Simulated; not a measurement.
# S2Cu2, PBEsol: a self-consistent calculation at fixed positions

Program: an electronic-structure code (development build), plane waves with its own PAW datasets. The cell is a known structure type with other elements put in, at an estimated volume. It was generated, and needn't be a real material.

## Input

Lengths are in Å, energies in eV and positions fractional. Keys for the starting density, mixing and convergence are left out.

```yaml
crystal:
  lattice:
    - [2.495897, 2.495897, 4.991794]
    - [-2.495897, 2.495897, 0.0]
    - [2.495897, 2.495897, 0.0]
  atoms:
    - { symbol: S, position: [0.0, 0.5, 0.5] }
    - { symbol: S, position: [0.5, 0.0, 0.5] }
    - { symbol: Cu, position: [0.0, 0.0, 0.0] }
    - { symbol: Cu, position: [0.5, 0.5, 0.0] }
kpoints:
  mp_grid: { grid: [4, 5, 6], shift: [0.0, 0.0, 0.0] }
magnetization:
  spin_polarized: true
  magnetic_field: 7.07
scf:
  occupations: { method: tetrahedron }
hamiltonian:
  pseudopotentials: { kind: paw }
  xc: pbesol
basis:
  ecutwfc: 420
```

## Result

- Free energy: -14947.6831 eV per cell, -3736.9208 eV per atom (its zero depends on the PAW datasets)
- Valence electrons: 50
- k-points at the start of the run: 42
- Spin: collinear, with every site's spin moment under 0.01 μB

Electrons near each atom are the smooth valence density's integral over a sphere (radii in Å: S 1.32, Cu 1.40). The spheres may overlap, only waves up to 11 Å⁻¹ are summed, and the values aren't ionic charges.

| Atom | Electrons |
|---|---|
| S 1 | 5.28 |
| S 2 | 5.28 |
| Cu 3 | 18.50 |
| Cu 4 | 18.50 |

Long-wave Fourier components of the smooth valence density, as its integral over the cell times exp(-iG·r), in electrons:

| h k l | d, Å | Re | Im |
|---|---|---|---|
| 0 0 1 | 2.882 | 23.7 | 0.00 |
| 1 1 0 | 2.882 | 23.7 | 0.00 |
| 1 -1 0 | 2.882 | 23.7 | 0.00 |
| 2 0 1 | 2.882 | 23.7 | 0.00 |
| 1 1 1 | 2.496 | 29.8 | 0.00 |
| 1 -1 1 | 2.496 | 29.8 | 0.00 |
| 2 0 0 | 2.496 | 29.8 | 0.00 |
| 0 2 0 | 1.765 | 21.2 | 0.00 |
| 1 1 -1 | 1.765 | 21.2 | 0.00 |
| 1 -1 -1 | 1.765 | 21.2 | 0.00 |
| 2 0 2 | 1.765 | 21.2 | 0.00 |
| 3 1 1 | 1.765 | 21.2 | 0.00 |
| 3 -1 1 | 1.765 | 21.2 | 0.00 |
| 0 2 1 | 1.505 | 17.3 | 0.00 |

This state isn't known to be the ground state.
